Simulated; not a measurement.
# GeS4Ru3, BLYP: a self-consistent calculation at fixed positions

Program: an electronic-structure code (development build), plane waves with its own PAW datasets. The cell is a known structure type with other elements put in, at an estimated volume. It was generated, and needn't be a real material.

## Input

Lengths are in Å, energies in eV and positions fractional. Keys for the starting density, mixing and convergence are left out.

```yaml
crystal:
  lattice:
    - [0.0, 5.34334155, 0.0]
    - [5.34334155, 0.0, 0.0]
    - [2.67167078, 2.67167078, -5.34334155]
  atoms:
    - { symbol: Ge, position: [0.0, 0.0, 0.0] }
    - { symbol: S, position: [0.375, 0.375, 0.75] }
    - { symbol: S, position: [0.625, 0.125, 0.25] }
    - { symbol: S, position: [0.875, 0.875, 0.75] }
    - { symbol: S, position: [0.125, 0.625, 0.25] }
    - { symbol: Ru, position: [0.75, 0.25, 0.5] }
    - { symbol: Ru, position: [0.25, 0.75, 0.5] }
    - { symbol: Ru, position: [0.5, 0.5, 0.0] }
kpoints:
  mp_grid: { grid: [4, 4, 4], shift: [0.0, 0.0, 0.0] }
magnetization:
  spin_polarized: false
scf:
  occupations: { method: fermi_dirac }
  lower_state_search: "off"
hamiltonian:
  pseudopotentials: { kind: paw }
  xc: blyp
basis:
  ecutwfc: 420
```

## Result

- Free energy: -25609.2932 eV per cell, -3201.1617 eV per atom (its zero depends on the PAW datasets)
- Energy extrapolated to zero smearing: -25609.1917 eV per cell
- Valence electrons: 86
- k-points at the start of the run: 13
- Spin: not polarised

Electrons near each atom are the smooth valence density's integral over a sphere (radii in Å: Ge 1.40, S 1.32, Ru 1.40). The spheres may overlap, only waves up to 11 Å⁻¹ are summed, and the values aren't ionic charges.

| Atom | Electrons |
|---|---|
| Ge 1 | 13.18 |
| S 2 | 5.67 |
| S 3 | 5.67 |
| S 4 | 5.67 |
| S 5 | 5.67 |
| Ru 6 | 15.31 |
| Ru 7 | 15.31 |
| Ru 8 | 15.27 |

Long-wave Fourier components of the smooth valence density, as its integral over the cell times exp(-iG·r), in electrons:

| h k l | d, Å | Re | Im |
|---|---|---|---|
| 0 0 1 | 5.343 | -1.41 | 0.00 |
| 0 1 0 | 4.779 | -1.23 | 0.00 |
| 0 1 1 | 4.779 | -1.23 | 0.00 |
| 1 0 0 | 4.779 | -1.23 | 0.00 |
| 1 0 1 | 4.779 | -1.23 | 0.00 |
| 1 -1 0 | 3.778 | -0.74 | 0.00 |
| 1 1 1 | 3.778 | -0.74 | 0.00 |
| 1 -1 1 | 3.085 | 39.5 | 10.9 |
| 1 -1 -1 | 3.085 | 39.5 | -10.9 |
| 1 1 0 | 3.085 | 39.5 | 10.9 |
| 1 1 2 | 3.085 | 39.5 | -10.9 |
| 0 0 2 | 2.672 | 26.6 | 0.00 |
| 0 2 1 | 2.672 | 26.6 | 0.00 |
| 2 0 1 | 2.672 | 26.6 | 0.00 |

This state isn't known to be the ground state.
